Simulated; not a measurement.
# RuCuNa2Te2, r2SCAN: a self-consistent calculation at fixed positions

Program: an electronic-structure code (development build), plane waves with its own PAW datasets. The cell is a crystal's, with a point defect. It was generated, and needn't be a real material.

## Input

Lengths are in Å, energies in eV and positions fractional. Keys for the starting density, mixing and convergence are left out.

```yaml
crystal:
  lattice:
    - [4.426567, 0.002056, -0.015006]
    - [0.002056, 4.373861, 0.030671]
    - [-0.024359, 0.049789, 7.060185]
  atoms:
    - { symbol: Ru, position: [0.736438, 0.269642, 0.507793] }
    - { symbol: Cu, position: [0.230504, 0.769137, 0.545095] }
    - { symbol: Na, position: [0.250069, 0.34392, 0.13191] }
    - { symbol: Na, position: [0.722651, 0.760302, 0.810665] }
    - { symbol: Te, position: [0.210752, 0.216076, 0.694883] }
    - { symbol: Te, position: [0.670378, 0.745935, 0.284899] }
kpoints:
  mp_grid: { grid: [4, 4, 3], shift: [0.0, 0.0, 0.5] }
magnetization:
  spin_polarized: false
scf:
  occupations: { method: fermi_dirac }
  lower_state_search: "off"
hamiltonian:
  pseudopotentials: { kind: paw }
  xc: r2scan
basis:
  ecutwfc: 500
```

## Result

- Free energy: -29489.4431 eV per cell, -4914.9072 eV per atom (its zero depends on the PAW datasets)
- Energy extrapolated to zero smearing: -29489.3588 eV per cell
- Valence electrons: 85
- k-points at the start of the run: 26
- Spin: not polarised

Electrons near each atom are the smooth valence density's integral over a sphere (radii in Å: Ru 1.40, Cu 1.40, Na 1.40, Te 1.40). The spheres may overlap, only waves up to 11 Å⁻¹ are summed, and the values aren't ionic charges.

| Atom | Electrons |
|---|---|
| Ru 1 | 15.23 |
| Cu 2 | 18.75 |
| Na 3 | 8.27 |
| Na 4 | 8.31 |
| Te 5 | 14.47 |
| Te 6 | 14.22 |

Long-wave Fourier components of the smooth valence density, as its integral over the cell times exp(-iG·r), in electrons:

| h k l | d, Å | Re | Im |
|---|---|---|---|
| 0 0 1 | 7.059 | -31.1 | 6.80 |
| 1 0 0 | 4.426 | -3.24 | -5.17 |
| 0 1 0 | 4.373 | -0.98 | 5.62 |
| 1 0 -1 | 3.762 | -12.8 | -4.20 |
| 0 1 1 | 3.741 | 2.49 | 2.52 |
| 1 0 1 | 3.739 | 10.5 | 10.0 |
| 0 1 -1 | 3.695 | -9.71 | -10.2 |
| 0 0 2 | 3.530 | 0.31 | -14.0 |
| 1 1 0 | 3.113 | -4.47 | -6.54 |
| 1 -1 0 | 3.110 | 6.24 | 4.41 |
| 1 -1 -1 | 2.861 | 17.6 | 9.07 |
| 1 1 1 | 2.854 | -21.9 | 7.29 |
| 1 1 -1 | 2.843 | -27.3 | 2.45 |
| 1 -1 1 | 2.830 | 29.5 | 5.44 |

This state isn't known to be the ground state.
